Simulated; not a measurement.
# TmNiSb, a composed functional: a self-consistent calculation at fixed positions

Program: an electronic-structure code (development build), plane waves with its own PAW datasets. The cell matches entry 1523481 of the Crystallography Open Database, at 1.012 times its volume per atom.

## Input

Lengths are in Å, energies in eV and positions fractional. Keys for the starting density, mixing and convergence are left out.

```yaml
crystal:
  lattice:
    - [0.0, 3.13254477, 3.13254477]
    - [3.13254477, 0.0, 3.13254477]
    - [3.13254477, 3.13254477, 0.0]
  atoms:
    - { symbol: Tm, position: [0.5, 0.5, 0.5], spin: 2.0 }
    - { symbol: Ni, position: [0.25, 0.25, 0.25], spin: 2.0 }
    - { symbol: Sb, position: [0.0, 0.0, 0.0], spin: 0.0 }
kpoints:
  mp_grid: { grid: [3, 3, 3], shift: [0, 0, 0] }
magnetization:
  spin_polarized: true
scf:
  occupations: { method: fermi_dirac }
hamiltonian:
  pseudopotentials: { kind: paw }
  xc:
    exchange: hjs_pbesol
    correlation: pbesol
    exx: { coeff: 0.286, omega: 0.221 }
basis:
  ecutwfc: 420
```

## Result

The hybrid ran on the mesh above. Its free energy and density were then corrected to a 5×5×5 mesh, by adding the change that a PBEsol run showed between the two meshes.

- Free energy: -25082.8824 eV per cell, -8360.9608 eV per atom (its zero depends on the PAW datasets)
- Valence electrons: 56
- Spin: collinear
- Total spin moment of the cell: about 2.0 μB

Electrons near each atom are the smooth valence density's integral over a sphere (radii in Å: Tm 1.40, Ni 1.38, Sb 1.40). The spheres may overlap, only waves up to 11 Å⁻¹ are summed, and the values aren't ionic charges. The spin moments are the program's own, from other spheres that don't overlap.

| Atom | Electrons | Spin moment, μB |
|---|---|---|
| Tm 1 | 20.84 | 2.02 |
| Ni 2 | 17.96 | -0.01 |
| Sb 3 | 13.38 | -0.01 |

Long-wave Fourier components of the smooth valence density, as its integral over the cell times exp(-iG·r), in electrons:

| h k l | d, Å | Re | Im |
|---|---|---|---|
| 1 1 1 | 3.617 | -6.93 | 14.9 |
| 0 0 1 | 3.617 | -6.93 | -14.9 |
| 0 1 0 | 3.617 | -6.93 | -14.9 |
| 1 0 0 | 3.617 | -6.93 | -14.9 |
| 0 1 1 | 3.132 | 11.1 | 0.00 |
| 1 0 1 | 3.132 | 11.1 | 0.00 |
| 1 1 0 | 3.132 | 11.1 | 0.00 |
| 0 1 -1 | 2.215 | 30.5 | 0.00 |
| 1 0 -1 | 2.215 | 30.5 | 0.00 |
| 1 1 2 | 2.215 | 30.5 | 0.00 |
| 1 2 1 | 2.215 | 30.5 | 0.00 |
| 1 -1 0 | 2.215 | 30.5 | 0.00 |
| 2 1 1 | 2.215 | 30.5 | 0.00 |
| 2 2 1 | 1.889 | -5.38 | -9.93 |

This state isn't known to be the ground state. An open f shell has many self-consistent states, and a run often ends in a higher one.
